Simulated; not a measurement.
# BePd, PBE: a self-consistent calculation at fixed positions

Program: an electronic-structure code (development build), plane waves with its own PAW datasets. The cell is strained, with displaced atoms. It was generated, and needn't be a real material.

## Input

Lengths are in Å, energies in eV and positions fractional. Keys for the starting density, mixing and convergence are left out.

```yaml
crystal:
  lattice:
    - [2.933596, 0.010772, -0.039293]
    - [0.010772, 2.778318, 0.011989]
    - [-0.039293, 0.011989, 2.921751]
  atoms:
    - { symbol: Be, position: [0.996115, 0.992033, 0.072288] }
    - { symbol: Pd, position: [0.501943, 0.578721, 0.467857] }
kpoints:
  mp_grid: { grid: [6, 6, 6], shift: [0.5, 0.0, 0.0] }
magnetization:
  spin_polarized: false
scf:
  occupations: { method: fermi_dirac }
  lower_state_search: "off"
hamiltonian:
  pseudopotentials: { kind: paw }
  xc: pbe
basis:
  ecutwfc: 420
```

## Result

- Free energy: -7066.4536 eV per cell, -3533.2268 eV per atom (its zero depends on the PAW datasets)
- Energy extrapolated to zero smearing: -7066.4387 eV per cell
- Valence electrons: 20
- k-points at the start of the run: 108
- Spin: not polarised

Electrons near each atom are the smooth valence density's integral over a sphere (radii in Å: Be 1.31, Pd 1.40). The spheres may overlap, only waves up to 11 Å⁻¹ are summed, and the values aren't ionic charges.

| Atom | Electrons |
|---|---|
| Be 1 | 2.21 |
| Pd 2 | 17.53 |

Long-wave Fourier components of the smooth valence density, as its integral over the cell times exp(-iG·r), in electrons:

| h k l | d, Å | Re | Im |
|---|---|---|---|
| 1 0 0 | 2.933 | -10.9 | 0.15 |
| 0 0 1 | 2.921 | -10.7 | -2.58 |
| 0 1 0 | 2.778 | -9.14 | 5.25 |
| 1 0 -1 | 2.098 | 7.73 | -1.62 |
| 1 0 1 | 2.042 | 7.46 | 1.39 |
| 1 1 0 | 2.025 | 6.59 | -3.62 |
| 0 1 1 | 2.022 | 7.21 | -2.18 |
| 1 -1 0 | 2.009 | 6.59 | 3.42 |
| 0 1 -1 | 2.005 | 5.64 | -4.68 |
| 1 -1 -1 | 1.675 | -5.25 | -1.52 |
| 1 1 -1 | 1.674 | -4.17 | 3.50 |
| 1 1 1 | 1.655 | -5.09 | 1.60 |
| 1 -1 1 | 1.637 | -4.08 | -3.24 |
| 2 0 0 | 1.466 | 3.91 | -0.10 |

This state isn't known to be the ground state.
